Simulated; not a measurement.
# C, PBE: a self-consistent calculation at fixed positions

Program: an electronic-structure code (development build), plane waves with its own PAW datasets. The system is an isolated atom, molecule or cluster in a periodic box.

## Input

Lengths are in Å, energies in eV and positions fractional. Keys for the starting density, mixing and convergence are left out.

```yaml
crystal:
  lattice:
    - [7.455903, 0.0, 0.0]
    - [0.0, 7.355459, 0.0]
    - [0.0, 0.0, 8.425554]
  atoms:
    - { symbol: C, position: [0.419324, 0.376321, 0.877191] }
kpoints:
  mp_grid: { grid: [1, 1, 1], shift: [0.0, 0.0, 0.0] }
magnetization:
  spin_polarized: false
scf:
  occupations: { method: fermi_dirac }
  lower_state_search: "off"
hamiltonian:
  pseudopotentials: { kind: paw }
  xc: pbe
basis:
  ecutwfc: 420
```

## Result

- Free energy: -242.0838 eV per cell, -242.0838 eV per atom (its zero depends on the PAW datasets)
- Energy extrapolated to zero smearing: -241.8929 eV per cell
- Valence electrons: 4
- k-points at the start of the run: 1
- Spin: not polarised

Electrons near each atom are the smooth valence density's integral over a sphere (radii in Å: C 1.06). The spheres may overlap, only waves up to 11 Å⁻¹ are summed, and the values aren't ionic charges.

| Atom | Electrons |
|---|---|
| C 1 | 2.86 |

Long-wave Fourier components of the smooth valence density, as its integral over the cell times exp(-iG·r), in electrons:

| h k l | d, Å | Re | Im |
|---|---|---|---|
| 0 0 1 | 8.426 | 2.61 | 2.54 |
| 1 0 0 | 7.456 | -3.11 | -1.73 |
| 0 1 0 | 7.356 | -2.53 | -2.49 |
| 1 0 1 | 5.584 | -0.94 | -3.12 |
| 1 0 -1 | 5.584 | -3.15 | 0.85 |
| 0 1 1 | 5.541 | -0.07 | -3.25 |
| 0 1 -1 | 5.541 | -3.25 | -0.02 |
| 1 1 0 | 5.236 | 0.90 | 3.05 |
| 1 -1 0 | 5.236 | 3.06 | -0.85 |
| 1 1 1 | 4.447 | -1.36 | 2.59 |
| 1 1 -1 | 4.447 | 2.55 | 1.43 |
| 1 -1 1 | 4.447 | 2.56 | 1.40 |
| 1 -1 -1 | 4.447 | 1.47 | -2.52 |
| 0 0 2 | 4.213 | 0.08 | 2.82 |

This state isn't known to be the ground state.
